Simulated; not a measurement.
# SeO2H2, a composed functional: a self-consistent calculation at fixed positions

Program: an electronic-structure code (development build), plane waves with its own PAW datasets. The cell is a known structure type with other elements put in, then strained and with its atoms displaced. It was generated, and needn't be a real material.

## Input

Lengths are in Å, energies in eV and positions fractional. Keys for the starting density, mixing and convergence are left out.

```yaml
crystal:
  lattice:
    - [3.69385, -0.043125, -0.126258]
    - [-1.884272, 3.101587, 0.088018]
    - [-0.172386, 0.039238, 4.88415]
  atoms:
    - { symbol: Se, position: [0.991911, 0.978662, 0.003472] }
    - { symbol: O, position: [0.344545, 0.664237, 0.236611] }
    - { symbol: O, position: [0.664253, 0.327958, 0.763479] }
    - { symbol: H, position: [0.30805, 0.627284, 0.410993] }
    - { symbol: H, position: [0.668203, 0.330889, 0.579765] }
kpoints:
  mp_grid: { grid: [6, 6, 4], shift: [0.5, 0.0, 0.0] }
magnetization:
  spin_polarized: false
scf:
  occupations: { method: fermi_dirac, width: 0.0355 }
  lower_state_search: "off"
hamiltonian:
  pseudopotentials: { kind: paw }
  xc: { exchange: { rpbe: 0.32, rpw86: 0.68 }, correlation: lda }
basis:
  ecutwfc: 420
```

## Result

- Free energy: -6720.0358 eV per cell, -1344.0072 eV per atom (its zero depends on the PAW datasets)
- Energy extrapolated to zero smearing: -6720.0299 eV per cell
- Valence electrons: 30
- k-points at the start of the run: 72
- Spin: not polarised

Electrons near each atom are the smooth valence density's integral over a sphere (radii in Å: Se 1.40, O 0.95, H 0.66). The spheres may overlap, only waves up to 11 Å⁻¹ are summed, and the values aren't ionic charges.

| Atom | Electrons |
|---|---|
| Se 1 | 14.50 |
| O 2 | 5.84 |
| O 3 | 5.80 |
| H 4 | 1.37 |
| H 5 | 1.26 |

Long-wave Fourier components of the smooth valence density, as its integral over the cell times exp(-iG·r), in electrons:

| h k l | d, Å | Re | Im |
|---|---|---|---|
| 0 0 1 | 4.875 | 13.0 | -0.32 |
| 1 -1 0 | 3.196 | 6.32 | -0.67 |
| 1 0 0 | 3.131 | 5.64 | 0.64 |
| 0 1 0 | 3.079 | 5.78 | 1.27 |
| 1 -1 -1 | 2.760 | 2.36 | -0.22 |
| 1 0 -1 | 2.698 | 17.4 | 0.56 |
| 0 1 1 | 2.621 | 17.4 | 1.39 |
| 1 -1 1 | 2.593 | 17.3 | -1.40 |
| 0 1 -1 | 2.586 | 2.33 | 1.31 |
| 1 0 1 | 2.575 | 2.45 | 0.46 |
| 0 0 2 | 2.438 | 1.87 | -0.37 |
| 1 -1 -2 | 2.005 | 10.1 | -0.46 |
| 1 0 -2 | 1.973 | 10.9 | 0.62 |
| 0 1 2 | 1.925 | 10.5 | 0.64 |

This state isn't known to be the ground state.
